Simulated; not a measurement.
# La2In4P4, r2SCAN: a self-consistent calculation at fixed positions

Program: an electronic-structure code (development build), plane waves with its own PAW datasets. The cell is a known structure type with other elements put in, at an estimated volume. It was generated, and needn't be a real material.

## Input

Lengths are in Å, energies in eV and positions fractional. Keys for the starting density, mixing and convergence are left out.

```yaml
crystal:
  lattice:
    - [2.026401, 3.509824, 0.0]
    - [-2.026401, 3.509824, 0.0]
    - [0.0, 0.0, 17.541313]
  atoms:
    - { symbol: La, position: [0.0, 0.0, 0.5] }
    - { symbol: La, position: [0.0, 0.0, 0.0] }
    - { symbol: In, position: [0.6667, 0.6666, 0.32934] }
    - { symbol: In, position: [0.3334, 0.3333, 0.82934] }
    - { symbol: In, position: [0.6667, 0.6666, 0.17066] }
    - { symbol: In, position: [0.3333, 0.3333, 0.67066] }
    - { symbol: P, position: [0.3333, 0.3334, 0.39679] }
    - { symbol: P, position: [0.6666, 0.6667, 0.89679] }
    - { symbol: P, position: [0.3333, 0.3334, 0.10321] }
    - { symbol: P, position: [0.6667, 0.6667, 0.60321] }
kpoints:
  mp_grid: { grid: [5, 5, 1], shift: [0.0, 0.0, 0.5] }
magnetization:
  spin_polarized: false
scf:
  occupations: { method: fermi_dirac }
  lower_state_search: "off"
hamiltonian:
  pseudopotentials: { kind: paw }
  xc: r2scan
basis:
  ecutwfc: 500
```

## Result

- Free energy: -38020.6658 eV per cell, -3802.0666 eV per atom (its zero depends on the PAW datasets)
- Energy extrapolated to zero smearing: -38020.5615 eV per cell
- Valence electrons: 94
- k-points at the start of the run: 9
- Spin: not polarised

Electrons near each atom are the smooth valence density's integral over a sphere (radii in Å: La 1.40, In 1.40, P 1.39). The spheres may overlap, only waves up to 11 Å⁻¹ are summed, and the values aren't ionic charges.

| Atom | Electrons |
|---|---|
| La 1 | 8.28 |
| La 2 | 8.28 |
| In 3 | 11.50 |
| In 4 | 11.50 |
| In 5 | 11.50 |
| In 6 | 11.50 |
| P 7 | 4.65 |
| P 8 | 4.65 |
| P 9 | 4.65 |
| P 10 | 4.65 |

Long-wave Fourier components of the smooth valence density, as its integral over the cell times exp(-iG·r), in electrons:

| h k l | d, Å | Re | Im |
|---|---|---|---|
| 0 0 2 | 8.771 | -2.13 | 0.00 |
| 0 0 4 | 4.385 | -13.7 | 0.00 |
| 0 1 0 | 3.510 | -12.0 | 0.00 |
| 1 0 0 | 3.510 | -12.0 | 0.00 |
| 1 1 0 | 3.510 | -12.0 | 0.00 |
| 0 1 1 | 3.442 | 20.7 | 0.01 |
| 0 1 -1 | 3.442 | -20.7 | -0.01 |
| 1 0 1 | 3.442 | 20.7 | 0.00 |
| 1 0 -1 | 3.442 | -20.7 | 0.01 |
| 1 1 1 | 3.442 | -20.7 | 0.00 |
| 1 1 -1 | 3.442 | 20.7 | 0.01 |
| 0 1 2 | 3.259 | 16.8 | 0.00 |
| 0 1 -2 | 3.259 | 16.8 | 0.00 |
| 1 0 2 | 3.259 | 16.8 | -0.01 |

This state isn't known to be the ground state.
